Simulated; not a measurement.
# Zr2SN2Au, a composed functional: a self-consistent calculation at fixed positions

Program: an electronic-structure code (development build), plane waves with its own PAW datasets. The cell is a crystal's, with a point defect. It was generated, and needn't be a real material.

## Input

Lengths are in Å, energies in eV and positions fractional. Keys for the starting density, mixing and convergence are left out.

```yaml
crystal:
  lattice:
    - [2.009951, 3.363009, -0.063737]
    - [-1.921947, 3.3122, -0.038748]
    - [-0.044446, -0.105241, 6.8951]
  atoms:
    - { symbol: Zr, position: [0.667977, 0.663961, 0.277477] }
    - { symbol: Zr, position: [0.334122, 0.32193, 0.716944] }
    - { symbol: S, position: [0.008276, 0.015026, 0.995406] }
    - { symbol: "N", position: [0.668041, 0.664538, 0.625957] }
    - { symbol: "N", position: [0.337314, 0.322885, 0.362327] }
    - { symbol: Au, position: [0.932398, 0.029921, 0.499526] }
kpoints:
  mp_grid: { grid: [5, 5, 3], shift: [0.0, 0.0, 0.0] }
magnetization:
  spin_polarized: false
scf:
  occupations: { method: gaussian, width: 0.2731 }
  lower_state_search: "off"
hamiltonian:
  pseudopotentials: { kind: paw }
  xc: { exchange: { b88: 0.82, rpw86: 0.18 }, correlation: lyp }
basis:
  ecutwfc: 420
```

## Result

- Free energy: -23267.5316 eV per cell, -3877.9219 eV per atom (its zero depends on the PAW datasets)
- Energy extrapolated to zero smearing: -23267.4842 eV per cell
- Valence electrons: 59
- k-points at the start of the run: 38
- Spin: not polarised

Electrons near each atom are the smooth valence density's integral over a sphere (radii in Å: Zr 1.40, S 1.32, N 1.02, Au 1.40). The spheres may overlap, only waves up to 11 Å⁻¹ are summed, and the values aren't ionic charges.

| Atom | Electrons |
|---|---|
| Zr 1 | 10.12 |
| Zr 2 | 10.10 |
| S 3 | 5.36 |
| N 4 | 4.89 |
| N 5 | 4.88 |
| Au 6 | 18.38 |

Long-wave Fourier components of the smooth valence density, as its integral over the cell times exp(-iG·r), in electrons:

| h k l | d, Å | Re | Im |
|---|---|---|---|
| 0 0 1 | 6.892 | -22.2 | -0.20 |
| 0 0 2 | 3.446 | 3.01 | -0.22 |
| 1 0 0 | 3.425 | 4.54 | 5.27 |
| 0 1 0 | 3.349 | 5.86 | -3.12 |
| 1 1 0 | 3.336 | 4.73 | 2.17 |
| 1 0 -1 | 3.100 | -10.3 | -5.31 |
| 1 1 -1 | 3.039 | 0.31 | -2.97 |
| 1 0 1 | 3.036 | 1.16 | -4.88 |
| 0 1 -1 | 3.018 | -11.2 | 1.64 |
| 0 1 1 | 3.006 | 0.06 | 2.51 |
| 1 1 1 | 2.967 | -10.4 | -3.14 |
| 1 0 -2 | 2.462 | 13.2 | 3.74 |
| 1 1 -2 | 2.434 | 17.4 | 1.60 |
| 0 1 -2 | 2.408 | 13.0 | -1.79 |

This state isn't known to be the ground state.
